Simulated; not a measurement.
# Sn2P2O, r2SCAN: a self-consistent calculation at fixed positions

Program: an electronic-structure code (development build), plane waves with its own PAW datasets. The cell is a crystal's, with a point defect. It was generated, and needn't be a real material.

## Input

Lengths are in Å, energies in eV and positions fractional. Keys for the starting density, mixing and convergence are left out.

```yaml
crystal:
  lattice:
    - [-1.849355, 1.919239, 3.069602]
    - [3.792214, 0.058821, 0.022282]
    - [1.966998, 5.965017, -3.127202]
  atoms:
    - { symbol: Sn, position: [0.960362, 0.968299, 0.009932] }
    - { symbol: Sn, position: [0.494451, 0.983293, 0.479863] }
    - { symbol: P, position: [0.188652, 0.396918, 0.314782] }
    - { symbol: P, position: [0.660577, 0.43517, 0.750462] }
    - { symbol: O, position: [0.396409, 0.856302, 0.870154] }
kpoints:
  mp_grid: { grid: [5, 6, 3], shift: [0.5, 0.5, 0.5] }
magnetization:
  spin_polarized: false
scf:
  occupations: { method: fermi_dirac, width: 0.0337 }
hamiltonian:
  pseudopotentials: { kind: paw }
  xc: r2scan
basis:
  ecutwfc: 500
```

## Result

- Free energy: -14160.8163 eV per cell, -2832.1633 eV per atom (its zero depends on the PAW datasets)
- Energy extrapolated to zero smearing: -14160.8144 eV per cell
- Valence electrons: 44
- k-points at the start of the run: 45
- Spin: not polarised

Electrons near each atom are the smooth valence density's integral over a sphere (radii in Å: Sn 1.40, P 1.39, O 0.95). The spheres may overlap, only waves up to 11 Å⁻¹ are summed, and the values aren't ionic charges.

| Atom | Electrons |
|---|---|
| Sn 1 | 12.09 |
| Sn 2 | 12.32 |
| P 3 | 4.59 |
| P 4 | 4.61 |
| O 5 | 5.63 |

Long-wave Fourier components of the smooth valence density, as its integral over the cell times exp(-iG·r), in electrons:

| h k l | d, Å | Re | Im |
|---|---|---|---|
| 0 0 1 | 6.693 | 2.34 | 2.13 |
| 1 0 0 | 3.634 | -4.48 | -1.24 |
| 0 0 2 | 3.346 | 13.4 | 7.40 |
| 0 1 1 | 3.334 | -0.28 | 3.97 |
| 1 0 1 | 3.302 | 12.8 | -2.70 |
| 0 1 0 | 3.250 | 16.2 | 4.23 |
| 1 -1 0 | 3.243 | -3.66 | 2.29 |
| 1 -1 -1 | 3.216 | 10.7 | 2.78 |
| 1 0 -1 | 3.095 | 14.7 | 4.85 |
| 0 1 2 | 2.775 | 13.9 | 5.88 |
| 1 -1 1 | 2.691 | 13.5 | -2.61 |
| 1 -1 -2 | 2.645 | 1.97 | 7.56 |
| 0 1 -1 | 2.635 | 4.45 | 3.14 |
| 1 0 2 | 2.562 | 3.86 | -3.97 |

This state isn't known to be the ground state.
